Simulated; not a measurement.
# Al5Sn2, PBE: a self-consistent calculation at fixed positions

Program: an electronic-structure code (development build), plane waves with its own PAW datasets. The cell is a known structure type with other elements put in, then strained and with its atoms displaced. It was generated, and needn't be a real material.

## Input

Lengths are in Å, energies in eV and positions fractional. Keys for the starting density, mixing and convergence are left out.

```yaml
crystal:
  lattice:
    - [-0.041004, -0.031761, 4.426066]
    - [3.921972, -0.099417, -0.036018]
    - [1.758221, 8.517277, -2.293696]
  atoms:
    - { symbol: Al, position: [0.432398, 0.141332, 0.840223] }
    - { symbol: Al, position: [0.555045, 0.921791, 0.123206] }
    - { symbol: Sn, position: [0.416745, 0.665176, 0.72044] }
    - { symbol: Sn, position: [0.661242, 0.247907, 0.274697] }
    - { symbol: Al, position: [0.917595, 0.494208, 0.007966] }
    - { symbol: Al, position: [0.217512, 0.898141, 0.380342] }
    - { symbol: Al, position: [0.84847, 0.181744, 0.653531] }
kpoints:
  mp_grid: { grid: [4, 5, 2], shift: [0.5, 0.5, 0.5] }
magnetization:
  spin_polarized: false
scf:
  occupations: { method: fermi_dirac }
  lower_state_search: "off"
hamiltonian:
  pseudopotentials: { kind: paw }
  xc: pbe
basis:
  ecutwfc: 420
```

## Result

- Free energy: -14727.4999 eV per cell, -2103.9286 eV per atom (its zero depends on the PAW datasets)
- Energy extrapolated to zero smearing: -14727.4487 eV per cell
- Valence electrons: 43
- k-points at the start of the run: 20
- Spin: not polarised

Electrons near each atom are the smooth valence density's integral over a sphere (radii in Å: Al 1.40, Sn 1.40). The spheres may overlap, only waves up to 11 Å⁻¹ are summed, and the values aren't ionic charges.

| Atom | Electrons |
|---|---|
| Al 1 | 2.87 |
| Al 2 | 2.84 |
| Sn 3 | 12.76 |
| Sn 4 | 12.74 |
| Al 5 | 1.85 |
| Al 6 | 1.88 |
| Al 7 | 1.88 |

Long-wave Fourier components of the smooth valence density, as its integral over the cell times exp(-iG·r), in electrons:

| h k l | d, Å | Re | Im |
|---|---|---|---|
| 0 0 1 | 8.542 | -2.01 | 0.51 |
| 1 0 -1 | 4.300 | -11.6 | 3.82 |
| 0 0 2 | 4.271 | -19.2 | -0.76 |
| 1 0 0 | 4.268 | -14.9 | 3.97 |
| 0 1 0 | 3.862 | -2.92 | -2.12 |
| 0 1 1 | 3.776 | -15.5 | -5.32 |
| 1 0 -2 | 3.520 | 15.0 | -4.04 |
| 1 0 1 | 3.469 | 13.2 | -2.61 |
| 0 1 -1 | 3.308 | 15.0 | 4.63 |
| 0 1 2 | 3.152 | 8.27 | 3.41 |
| 1 -1 -1 | 2.961 | 12.6 | -8.03 |
| 1 1 0 | 2.906 | 13.1 | 0.07 |
| 0 0 3 | 2.847 | 7.86 | -0.16 |
| 1 -1 0 | 2.823 | -7.46 | 3.46 |

This state isn't known to be the ground state.
